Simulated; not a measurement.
# Ho2Fe4, PBE: a self-consistent calculation at fixed positions

Program: an electronic-structure code (development build), plane waves with its own PAW datasets. The cell is strained, with displaced atoms. It was generated, and needn't be a real material.

## Input

Lengths are in Å, energies in eV and positions fractional. Keys for the starting density, mixing and convergence are left out.

```yaml
crystal:
  lattice:
    - [0.045075, 3.930234, 3.864121]
    - [3.762147, 0.196221, 3.712974]
    - [3.735917, 3.752857, 0.222452]
  atoms:
    - { symbol: Ho, position: [0.143536, 0.127404, 0.100151] }
    - { symbol: Ho, position: [0.863826, 0.854301, 0.89954] }
    - { symbol: Fe, position: [0.453713, 0.51226, 0.526164] }
    - { symbol: Fe, position: [0.946772, 0.499676, 0.543043] }
    - { symbol: Fe, position: [0.494601, 0.469775, 0.004953] }
    - { symbol: Fe, position: [0.471808, 0.010964, 0.500265] }
kpoints:
  mp_grid: { grid: [4, 4, 5], shift: [0.5, 0.0, 0.0] }
magnetization:
  spin_polarized: false
scf:
  occupations: { method: gaussian, width: 0.0135 }
  lower_state_search: "off"
hamiltonian:
  pseudopotentials: { kind: paw }
  xc: pbe
basis:
  ecutwfc: 420
```

## Result

- Free energy: -40553.3548 eV per cell, -6758.8925 eV per atom (its zero depends on the PAW datasets)
- Energy extrapolated to zero smearing: -40553.3508 eV per cell
- Valence electrons: 106
- k-points at the start of the run: 40
- Spin: not polarised

Electrons near each atom are the smooth valence density's integral over a sphere (radii in Å: Ho 1.40, Fe 1.40). The spheres may overlap, only waves up to 11 Å⁻¹ are summed, and the values aren't ionic charges.

| Atom | Electrons |
|---|---|
| Ho 1 | 19.08 |
| Ho 2 | 19.06 |
| Fe 3 | 15.61 |
| Fe 4 | 15.60 |
| Fe 5 | 15.70 |
| Fe 6 | 15.64 |

Long-wave Fourier components of the smooth valence density, as its integral over the cell times exp(-iG·r), in electrons:

| h k l | d, Å | Re | Im |
|---|---|---|---|
| 1 1 1 | 4.467 | 2.88 | 3.45 |
| 1 0 0 | 4.395 | -5.76 | -2.80 |
| 0 1 0 | 4.162 | -5.08 | -1.21 |
| 0 0 1 | 4.122 | 0.37 | 5.38 |
| 1 0 1 | 3.729 | 1.65 | 2.96 |
| 0 1 1 | 3.726 | 1.93 | -7.44 |
| 1 1 0 | 3.663 | -4.88 | -0.22 |
| 2 1 1 | 2.755 | -26.1 | 2.11 |
| 1 1 2 | 2.640 | -24.3 | 0.64 |
| 1 2 1 | 2.637 | -23.6 | -6.83 |
| 1 -1 0 | 2.631 | 24.5 | -5.86 |
| 1 0 -1 | 2.588 | 24.1 | -0.77 |
| 0 1 -1 | 2.491 | 22.6 | 3.39 |
| 2 1 2 | 2.317 | -35.4 | -2.31 |

This state isn't known to be the ground state.
